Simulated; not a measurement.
# Ge6Lu6Au6, r2SCAN: a self-consistent calculation at fixed positions

Program: an electronic-structure code (development build), plane waves with its own PAW datasets. The cell is a slab in vacuum. It was generated, and needn't be a real material.

## Input

Lengths are in Å, energies in eV and positions fractional. Keys for the starting density, mixing and convergence are left out.

```yaml
crystal:
  lattice:
    - [8.589104, 0.0, 0.0]
    - [-1.508707, 4.22406, 0.0]
    - [0.0, 0.0, 25.5495119]
  atoms:
    - { symbol: Ge, position: [0.829871, 0.5681, 0.33827319] }
    - { symbol: Ge, position: [0.999311, 0.18061, 0.48576793] }
    - { symbol: Ge, position: [0.317106, 0.953226, 0.62464865] }
    - { symbol: Ge, position: [0.239347, 0.309527, 0.33268737] }
    - { symbol: Ge, position: [0.514167, 0.920811, 0.46103466] }
    - { symbol: Ge, position: [0.725004, 0.660721, 0.59647541] }
    - { symbol: Lu, position: [0.19296, 0.736427, 0.40563176] }
    - { symbol: Lu, position: [0.45755, 0.443016, 0.53626994] }
    - { symbol: Lu, position: [0.669362, 0.15614, 0.66307089] }
    - { symbol: Lu, position: [0.589682, 0.977076, 0.33940534] }
    - { symbol: Lu, position: [0.807969, 0.684408, 0.46615472] }
    - { symbol: Lu, position: [0.089036, 0.386042, 0.60805236] }
    - { symbol: Au, position: [0.506756, 0.465545, 0.39303064] }
    - { symbol: Au, position: [0.721007, 0.162207, 0.51880258] }
    - { symbol: Au, position: [0.997388, 0.826267, 0.66731263] }
    - { symbol: Au, position: [0.9256, 0.085042, 0.38119663] }
    - { symbol: Au, position: [0.163943, 0.774477, 0.50498388] }
    - { symbol: Au, position: [0.461766, 0.578768, 0.64457371] }
kpoints:
  mp_grid: { grid: [3, 4, 1], shift: [0.0, 0.5, 0.0] }
magnetization:
  spin_polarized: false
scf:
  occupations: { method: fermi_dirac }
  lower_state_search: "off"
hamiltonian:
  pseudopotentials: { kind: paw }
  xc: r2scan
efield:
  axis: 3
  dipole_correction: true
basis:
  ecutwfc: 500
```

## Result

- Free energy: -193263.1791 eV per cell, -10736.8433 eV per atom (its zero depends on the PAW datasets)
- Energy extrapolated to zero smearing: -193263.0166 eV per cell
- Valence electrons: 348
- k-points at the start of the run: 6
- Spin: not polarised

Electrons near each atom are the smooth valence density's integral over a sphere (radii in Å: Ge 1.40, Lu 1.40, Au 1.40). The spheres may overlap, only waves up to 11 Å⁻¹ are summed, and the values aren't ionic charges.

| Atom | Electrons |
|---|---|
| Ge 1 | 12.92 |
| Ge 2 | 13.30 |
| Ge 3 | 13.09 |
| Ge 4 | 12.76 |
| Ge 5 | 13.27 |
| Ge 6 | 13.12 |
| Lu 7 | 22.88 |
| Lu 8 | 22.90 |
| Lu 9 | 22.84 |
| Lu 10 | 22.89 |
| Lu 11 | 23.18 |
| Lu 12 | 22.84 |
| Au 13 | 18.07 |
| Au 14 | 18.22 |
| Au 15 | 17.82 |
| Au 16 | 18.01 |
| Au 17 | 17.99 |
| Au 18 | 18.16 |

Long-wave Fourier components of the smooth valence density, as its integral over the cell times exp(-iG·r), in electrons:

| h k l | d, Å | Re | Im |
|---|---|---|---|
| 0 0 1 | 25.549 | -264 | 1.01 |
| 0 0 2 | 12.775 | 82.0 | 1.98 |
| 0 0 3 | 8.517 | 59.9 | -8.71 |
| 1 0 0 | 8.089 | -12.7 | 21.7 |
| 1 0 1 | 7.711 | 9.27 | -12.9 |
| 1 0 -1 | 7.711 | 5.60 | -14.6 |
| 1 0 2 | 6.834 | -1.50 | 3.41 |
| 1 0 -2 | 6.834 | 9.14 | -4.23 |
| 0 0 4 | 6.387 | -75.6 | 14.8 |
| 1 0 3 | 5.865 | -2.80 | -9.88 |
| 1 0 -3 | 5.865 | -18.9 | 14.6 |
| 0 0 5 | 5.110 | -3.69 | -15.6 |
| 1 0 4 | 5.013 | 0.63 | 31.8 |
| 1 0 -4 | 5.013 | 13.1 | -3.41 |

This state isn't known to be the ground state.
